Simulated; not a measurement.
# YF2, r2SCAN: a self-consistent calculation at fixed positions

Program: an electronic-structure code (development build), plane waves with its own PAW datasets. The system is an isolated atom, molecule or cluster in a periodic box.

## Input

Lengths are in Å, energies in eV and positions fractional. Keys for the starting density, mixing and convergence are left out.

```yaml
crystal:
  lattice:
    - [15.675514, 0.0, 0.0]
    - [0.0, 15.675514, 0.0]
    - [0.0, 0.0, 15.675514]
  atoms:
    - { symbol: "Y", position: [0.5, 0.5, 0.5] }
    - { symbol: F, position: [0.379944908, 0.5, 0.5] }
    - { symbol: F, position: [0.5, 0.379944908, 0.5] }
kpoints:
  mp_grid: { grid: [1, 1, 1], shift: [0.0, 0.0, 0.0] }
magnetization:
  spin_polarized: true
scf:
  occupations: { method: gaussian, width: 0.0701 }
hamiltonian:
  pseudopotentials: { kind: paw }
  xc: r2scan
basis:
  ecutwfc: 500
```

## Result

- Free energy: -5480.8698 eV per cell, -1826.9566 eV per atom (its zero depends on the PAW datasets)
- Energy extrapolated to zero smearing: -5480.8698 eV per cell
- Valence electrons: 25
- k-points at the start of the run: 1
- Spin: collinear
- Total spin moment of the cell: about -1.0 μB

Electrons near each atom are the smooth valence density's integral over a sphere (radii in Å: Y 1.40, F 0.96). The spheres may overlap, only waves up to 11 Å⁻¹ are summed, and the values aren't ionic charges. The spin moments are the program's own, from other spheres that don't overlap.

| Atom | Electrons | Spin moment, μB |
|---|---|---|
| Y 1 | 9.44 | -0.06 |
| F 2 | 6.77 | 0.01 |
| F 3 | 6.77 | 0.01 |

Long-wave Fourier components of the smooth valence density, as its integral over the cell times exp(-iG·r), in electrons:

| h k l | d, Å | Re | Im |
|---|---|---|---|
| 0 0 1 | 15.675 | -24.5 | 0.00 |
| 0 1 0 | 15.675 | -22.5 | -4.93 |
| 1 0 0 | 15.675 | -22.5 | -4.93 |
| 0 1 1 | 11.084 | 22.1 | 4.90 |
| 0 1 -1 | 11.084 | 22.1 | 4.90 |
| 1 0 1 | 11.084 | 22.1 | 4.90 |
| 1 0 -1 | 11.084 | 22.1 | 4.90 |
| 1 1 0 | 11.084 | 20.1 | 9.79 |
| 1 -1 0 | 11.084 | 20.2 | 0.00 |
| 1 1 1 | 9.050 | -19.7 | -9.71 |
| 1 1 -1 | 9.050 | -19.7 | -9.71 |
| 1 -1 1 | 9.050 | -19.7 | 0.00 |
| 1 -1 -1 | 9.050 | -19.7 | 0.00 |
| 0 0 2 | 7.838 | 23.1 | 0.00 |

This state isn't known to be the ground state.
